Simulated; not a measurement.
# V2Cl2O2, PBE +U: a self-consistent calculation at fixed positions

Program: an electronic-structure code (development build), plane waves with its own PAW datasets. The cell is strained, with displaced atoms. It was generated, and needn't be a real material.

## Input

Lengths are in Å, energies in eV and positions fractional. Keys for the starting density, mixing and convergence are left out.

```yaml
crystal:
  lattice:
    - [3.74086, 0.010916, -0.025321]
    - [0.00953, 3.262715, -0.01058]
    - [-0.052987, -0.025361, 7.836318]
  atoms:
    - { symbol: V, position: [0.015173, 0.502502, 0.134585] }
    - { symbol: V, position: [0.483257, 0.011027, 0.902905] }
    - { symbol: Cl, position: [0.01756, 0.007256, 0.348803] }
    - { symbol: Cl, position: [0.44678, 0.479157, 0.676527] }
    - { symbol: O, position: [0.016504, 0.982059, 0.956403] }
    - { symbol: O, position: [0.526961, 0.493908, 0.042425] }
kpoints:
  mp_grid: { grid: [5, 6, 3], shift: [0.0, 0.5, 0.5] }
magnetization:
  spin_polarized: true
scf:
  occupations: { method: fermi_dirac }
hamiltonian:
  pseudopotentials: { kind: paw }
  xc: pbe
  hubbard:
    projectors: all-electron-ortho-atomic
    sites: [{ species: V, l: d, u: 5.64, j: 0.62 }]
basis:
  ecutwfc: 420
```

## Result

- Free energy: -9118.5082 eV per cell, -1519.7514 eV per atom (its zero depends on the PAW datasets)
- Energy extrapolated to zero smearing: -9118.5082 eV per cell
- Valence electrons: 52
- k-points at the start of the run: 45
- Spin: collinear
- Total spin moment of the cell: about 4.0 μB

Electrons near each atom are the smooth valence density's integral over a sphere (radii in Å: V 1.40, Cl 1.28, O 0.95). The spheres may overlap, only waves up to 11 Å⁻¹ are summed, and the values aren't ionic charges. The spin moments are the program's own, from other spheres that don't overlap.

| Atom | Electrons | Spin moment, μB |
|---|---|---|
| V 1 | 12.39 | 1.52 |
| V 2 | 12.98 | 1.39 |
| Cl 3 | 6.31 | 0.00 |
| Cl 4 | 6.30 | 0.01 |
| O 5 | 5.84 | 0.01 |
| O 6 | 5.86 | 0.01 |

Long-wave Fourier components of the smooth valence density, as its integral over the cell times exp(-iG·r), in electrons:

| h k l | d, Å | Re | Im |
|---|---|---|---|
| 0 0 1 | 7.836 | 22.2 | -1.43 |
| 0 0 2 | 3.918 | 6.56 | 0.21 |
| 1 0 0 | 3.741 | 0.26 | -3.53 |
| 1 0 -1 | 3.393 | -3.08 | 15.7 |
| 1 0 1 | 3.358 | -0.85 | -16.0 |
| 0 1 0 | 3.263 | 0.00 | -0.82 |
| 0 1 -1 | 3.019 | 0.23 | -6.85 |
| 0 1 1 | 3.005 | 1.30 | 7.32 |
| 1 0 -2 | 2.724 | -3.04 | 6.22 |
| 1 0 2 | 2.687 | -2.65 | -4.65 |
| 0 0 3 | 2.612 | 3.15 | 1.71 |
| 0 1 -2 | 2.515 | 3.85 | -22.0 |
| 0 1 2 | 2.499 | 4.04 | 22.5 |
| 1 1 0 | 2.466 | -1.63 | 0.77 |

This state isn't known to be the ground state.
